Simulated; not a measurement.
# Li2Co2O4, r2SCAN: a self-consistent calculation at fixed positions

Program: an electronic-structure code (development build), plane waves with its own PAW datasets. The cell is a slab in vacuum. It was generated, and needn't be a real material.

## Input

Lengths are in Å, energies in eV and positions fractional. Keys for the starting density, mixing and convergence are left out.

```yaml
crystal:
  lattice:
    - [4.882062, 0.0, 0.0]
    - [-1.60801, 4.716724, 0.0]
    - [0.0, 0.0, 18.491866]
  atoms:
    - { symbol: Li, position: [0.737663, 0.495444, 0.039076], spin: 0.0 }
    - { symbol: Li, position: [0.253892, 0.485072, 0.115813], spin: 0.0 }
    - { symbol: Co, position: [0.241318, 0.000107, 0.046746], spin: 3.0 }
    - { symbol: Co, position: [0.759126, 0.031698, 0.115388], spin: 3.0 }
    - { symbol: O, position: [0.497461, 0.768425, 0.042013], spin: 0.0 }
    - { symbol: O, position: [0.002673, 0.795172, 0.113337], spin: 0.0 }
    - { symbol: O, position: [0.009038, 0.242656, 0.034654], spin: 0.0 }
    - { symbol: O, position: [0.50154, 0.234864, 0.108416], spin: 0.0 }
kpoints:
  mp_grid: { grid: [4, 4, 1], shift: [0.5, 0.0, 0.0] }
magnetization:
  spin_polarized: true
scf:
  occupations: { method: fermi_dirac }
hamiltonian:
  pseudopotentials: { kind: paw }
  xc: r2scan
basis:
  ecutwfc: 500
```

## Result

- Free energy: -12945.2578 eV per cell, -1618.1572 eV per atom (its zero depends on the PAW datasets)
- Energy extrapolated to zero smearing: -12945.2432 eV per cell
- Valence electrons: 64
- k-points at the start of the run: 8
- Spin: collinear
- Total spin moment of the cell: about 8.0 μB

Electrons near each atom are the smooth valence density's integral over a sphere (radii in Å: Li 1.40, Co 1.39, O 0.95). The spheres may overlap, only waves up to 11 Å⁻¹ are summed, and the values aren't ionic charges. The spin moments are the program's own, from other spheres that don't overlap.

| Atom | Electrons | Spin moment, μB |
|---|---|---|
| Li 1 | 3.22 | 0.00 |
| Li 2 | 3.14 | 0.00 |
| Co 3 | 17.39 | 2.69 |
| Co 4 | 16.85 | 2.55 |
| O 5 | 5.61 | 0.50 |
| O 6 | 5.70 | 0.42 |
| O 7 | 5.62 | 0.50 |
| O 8 | 5.74 | 0.40 |

Long-wave Fourier components of the smooth valence density, as its integral over the cell times exp(-iG·r), in electrons:

| h k l | d, Å | Re | Im |
|---|---|---|---|
| 0 0 1 | 18.492 | 54.5 | -29.2 |
| 0 0 2 | 9.246 | 30.8 | -46.2 |
| 0 0 3 | 6.164 | 4.39 | -45.9 |
| 0 1 0 | 4.717 | 27.2 | -3.38 |
| 0 0 4 | 4.623 | -13.5 | -32.0 |
| 1 0 0 | 4.621 | 1.38 | -0.39 |
| 0 1 1 | 4.570 | 21.1 | -15.8 |
| 0 1 -1 | 4.570 | 24.8 | 10.4 |
| 1 0 1 | 4.483 | 5.42 | -3.45 |
| 1 0 -1 | 4.483 | -3.24 | -2.30 |
| 0 1 2 | 4.202 | 9.52 | -21.7 |
| 0 1 -2 | 4.202 | 15.0 | 19.7 |
| 1 0 2 | 4.133 | 5.30 | -9.35 |
| 1 0 -2 | 4.133 | -4.39 | -7.96 |

This state isn't known to be the ground state.
